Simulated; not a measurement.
# NbReS2O8, PBEsol: a self-consistent calculation at fixed positions

Program: an electronic-structure code (development build), plane waves with its own PAW datasets. The cell is a known structure type with other elements put in, at an estimated volume. It was generated, and needn't be a real material.

## Input

Lengths are in Å, energies in eV and positions fractional. Keys for the starting density, mixing and convergence are left out.

```yaml
crystal:
  lattice:
    - [4.517148, 0.0, 0.0]
    - [-2.258574, 3.911969, 0.0]
    - [0.0, 0.0, 7.640564]
  atoms:
    - { symbol: Nb, position: [0.0, 0.0, 0.0] }
    - { symbol: Re, position: [0.0, 0.0, 0.5] }
    - { symbol: S, position: [0.3333, 0.6667, 0.222] }
    - { symbol: S, position: [0.6667, 0.3333, 0.778] }
    - { symbol: O, position: [0.3333, 0.6667, 0.016] }
    - { symbol: O, position: [0.6667, 0.3333, 0.984] }
    - { symbol: O, position: [0.328, 0.344, 0.317] }
    - { symbol: O, position: [0.656, 0.984, 0.317] }
    - { symbol: O, position: [0.016, 0.672, 0.317] }
    - { symbol: O, position: [0.344, 0.328, 0.683] }
    - { symbol: O, position: [0.984, 0.656, 0.683] }
    - { symbol: O, position: [0.672, 0.016, 0.683] }
kpoints:
  mp_grid: { grid: [5, 5, 3], shift: [0.0, 0.0, 0.0] }
magnetization:
  spin_polarized: false
scf:
  occupations: { method: fermi_dirac, width: 0.0263 }
  lower_state_search: "off"
hamiltonian:
  pseudopotentials: { kind: paw }
  xc: pbesol
basis:
  ecutwfc: 420
```

## Result

- Free energy: -21474.1641 eV per cell, -1789.5137 eV per atom (its zero depends on the PAW datasets)
- Energy extrapolated to zero smearing: -21474.1519 eV per cell
- Valence electrons: 88
- k-points at the start of the run: 24
- Spin: not polarised

Electrons near each atom are the smooth valence density's integral over a sphere (radii in Å: Nb 1.40, Re 1.40, S 1.32, O 0.95). The spheres may overlap, only waves up to 11 Å⁻¹ are summed, and the values aren't ionic charges.

| Atom | Electrons |
|---|---|
| Nb 1 | 10.91 |
| Re 2 | 13.82 |
| S 3 | 8.07 |
| S 4 | 8.07 |
| O 5 | 5.73 |
| O 6 | 5.73 |
| O 7 | 5.76 |
| O 8 | 5.76 |
| O 9 | 5.76 |
| O 10 | 5.76 |
| O 11 | 5.76 |
| O 12 | 5.76 |

Long-wave Fourier components of the smooth valence density, as its integral over the cell times exp(-iG·r), in electrons:

| h k l | d, Å | Re | Im |
|---|---|---|---|
| 0 0 1 | 7.641 | -2.92 | 0.00 |
| 0 1 0 | 3.912 | 9.99 | 0.00 |
| 1 0 0 | 3.912 | 9.99 | 0.00 |
| 1 -1 0 | 3.912 | 9.98 | 0.00 |
| 0 0 2 | 3.820 | 2.12 | 0.00 |
| 0 1 1 | 3.482 | 0.32 | 0.00 |
| 0 1 -1 | 3.482 | -13.5 | 0.00 |
| 1 0 1 | 3.482 | -13.5 | 0.00 |
| 1 0 -1 | 3.482 | 0.32 | 0.00 |
| 1 -1 1 | 3.482 | 0.31 | 0.00 |
| 1 -1 -1 | 3.482 | -13.5 | 0.00 |
| 0 1 2 | 2.733 | 13.0 | 0.00 |
| 0 1 -2 | 2.733 | 9.69 | 0.00 |
| 1 0 2 | 2.733 | 9.69 | 0.00 |

This state isn't known to be the ground state.
